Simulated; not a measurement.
# AsRbF6, a composed functional: a self-consistent calculation at fixed positions

Program: an electronic-structure code (development build), plane waves with its own PAW datasets. The cell is a known structure type with other elements put in, at an estimated volume, with no exact symmetry. It was generated, and needn't be a real material.

## Input

Lengths are in Å, energies in eV and positions fractional. Keys for the starting density, mixing and convergence are left out.

```yaml
crystal:
  lattice:
    - [3.73922648, 2.16503225, 2.57032582]
    - [-3.7015759, 2.12628307, 2.54792172]
    - [-0.01473218, -4.29707206, 2.56398885]
  atoms:
    - { symbol: As, position: [0.987652, 0.993756, 0.016728] }
    - { symbol: Rb, position: [0.496707, 0.503355, 0.466543] }
    - { symbol: F, position: [0.724477, 0.772658, 0.108227] }
    - { symbol: F, position: [0.131472, 0.731517, 0.795233] }
    - { symbol: F, position: [0.823212, 0.116958, 0.72757] }
    - { symbol: F, position: [0.309537, 0.235133, 0.901666] }
    - { symbol: F, position: [0.909459, 0.275647, 0.20324] }
    - { symbol: F, position: [0.214537, 0.900745, 0.297316] }
kpoints:
  mp_grid: { grid: [4, 4, 4], shift: [0.0, 0.5, 0.0] }
magnetization:
  spin_polarized: false
scf:
  occupations: { method: methfessel_paxton, width: 0.1612 }
  lower_state_search: "off"
hamiltonian:
  pseudopotentials: { kind: paw }
  xc: { exchange: rpbe, correlation: vwn5 }
basis:
  ecutwfc: 420
```

## Result

- Free energy: -13136.4270 eV per cell, -1642.0534 eV per atom (its zero depends on the PAW datasets)
- Energy extrapolated to zero smearing: -13136.4270 eV per cell
- Valence electrons: 66
- k-points at the start of the run: 32
- Spin: not polarised

Electrons near each atom are the smooth valence density's integral over a sphere (radii in Å: As 1.40, Rb 1.40, F 0.96). The spheres may overlap, only waves up to 11 Å⁻¹ are summed, and the values aren't ionic charges.

| Atom | Electrons |
|---|---|
| As 1 | 15.97 |
| Rb 2 | 7.48 |
| F 3 | 6.76 |
| F 4 | 6.69 |
| F 5 | 6.74 |
| F 6 | 6.67 |
| F 7 | 6.80 |
| F 8 | 6.72 |

Long-wave Fourier components of the smooth valence density, as its integral over the cell times exp(-iG·r), in electrons:

| h k l | d, Å | Re | Im |
|---|---|---|---|
| 1 0 0 | 4.961 | 16.3 | -0.78 |
| 0 0 1 | 4.940 | 17.0 | -2.59 |
| 0 1 0 | 4.909 | 15.4 | -0.02 |
| 1 0 -1 | 3.737 | 11.7 | 1.82 |
| 1 -1 0 | 3.720 | 14.4 | 0.83 |
| 0 1 -1 | 3.703 | 11.2 | -0.27 |
| 1 0 1 | 3.304 | 17.3 | 1.20 |
| 1 1 0 | 3.297 | 19.2 | 0.10 |
| 0 1 1 | 3.297 | 16.4 | -0.76 |
| 1 -1 -1 | 2.978 | 12.5 | 2.98 |
| 1 1 -1 | 2.969 | 11.6 | 1.85 |
| 1 -1 1 | 2.966 | 11.5 | -2.03 |
| 1 1 1 | 2.561 | -16.2 | 3.47 |
| 2 0 0 | 2.480 | -2.22 | 4.57 |

This state isn't known to be the ground state.
